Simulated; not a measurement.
# Al2Ga2Na2, r2SCAN: a self-consistent calculation at fixed positions

Program: an electronic-structure code (development build), plane waves with its own PAW datasets. The cell is a known structure type with other elements put in, at an estimated volume. It was generated, and needn't be a real material.

## Input

Lengths are in Å, energies in eV and positions fractional. Keys for the starting density, mixing and convergence are left out.

```yaml
crystal:
  lattice:
    - [4.191224, 0.0, 0.0]
    - [0.0, 4.191224, 0.0]
    - [0.0, 0.0, 7.479333]
  atoms:
    - { symbol: Al, position: [0.75, 0.25, 0.0] }
    - { symbol: Al, position: [0.25, 0.75, 0.0] }
    - { symbol: Ga, position: [0.25, 0.25, 0.223] }
    - { symbol: Ga, position: [0.75, 0.75, 0.777] }
    - { symbol: Na, position: [0.25, 0.25, 0.622] }
    - { symbol: Na, position: [0.75, 0.75, 0.378] }
kpoints:
  mp_grid: { grid: [4, 4, 3], shift: [0.0, 0.0, 0.5] }
magnetization:
  spin_polarized: false
scf:
  occupations: { method: fermi_dirac, width: 0.0317 }
  lower_state_search: "off"
hamiltonian:
  pseudopotentials: { kind: paw }
  xc: r2scan
basis:
  ecutwfc: 500
```

## Result

- Free energy: -11639.3072 eV per cell, -1939.8845 eV per atom (its zero depends on the PAW datasets)
- Energy extrapolated to zero smearing: -11639.3071 eV per cell
- Valence electrons: 50
- k-points at the start of the run: 12
- Spin: not polarised

Electrons near each atom are the smooth valence density's integral over a sphere (radii in Å: Al 1.40, Ga 1.40, Na 1.40). The spheres may overlap, only waves up to 11 Å⁻¹ are summed, and the values aren't ionic charges.

| Atom | Electrons |
|---|---|
| Al 1 | 2.02 |
| Al 2 | 2.02 |
| Ga 3 | 12.05 |
| Ga 4 | 12.05 |
| Na 5 | 8.27 |
| Na 6 | 8.27 |

Long-wave Fourier components of the smooth valence density, as its integral over the cell times exp(-iG·r), in electrons:

| h k l | d, Å | Re | Im |
|---|---|---|---|
| 0 0 1 | 7.479 | -3.36 | 0.00 |
| 0 0 2 | 3.740 | -16.7 | 0.00 |
| 0 1 1 | 3.656 | -9.95 | 0.00 |
| 0 1 -1 | 3.656 | 9.95 | 0.00 |
| 1 0 1 | 3.656 | -9.95 | 0.00 |
| 1 0 -1 | 3.656 | 9.95 | 0.00 |
| 1 1 0 | 2.964 | -30.4 | 0.00 |
| 1 -1 0 | 2.964 | 30.4 | 0.00 |
| 0 1 2 | 2.790 | -18.7 | 0.00 |
| 0 1 -2 | 2.790 | 18.7 | 0.00 |
| 1 0 2 | 2.790 | -18.7 | 0.00 |
| 1 0 -2 | 2.790 | 18.7 | 0.00 |
| 1 1 1 | 2.755 | 6.90 | 0.00 |
| 1 1 -1 | 2.755 | 6.90 | 0.00 |

This state isn't known to be the ground state.
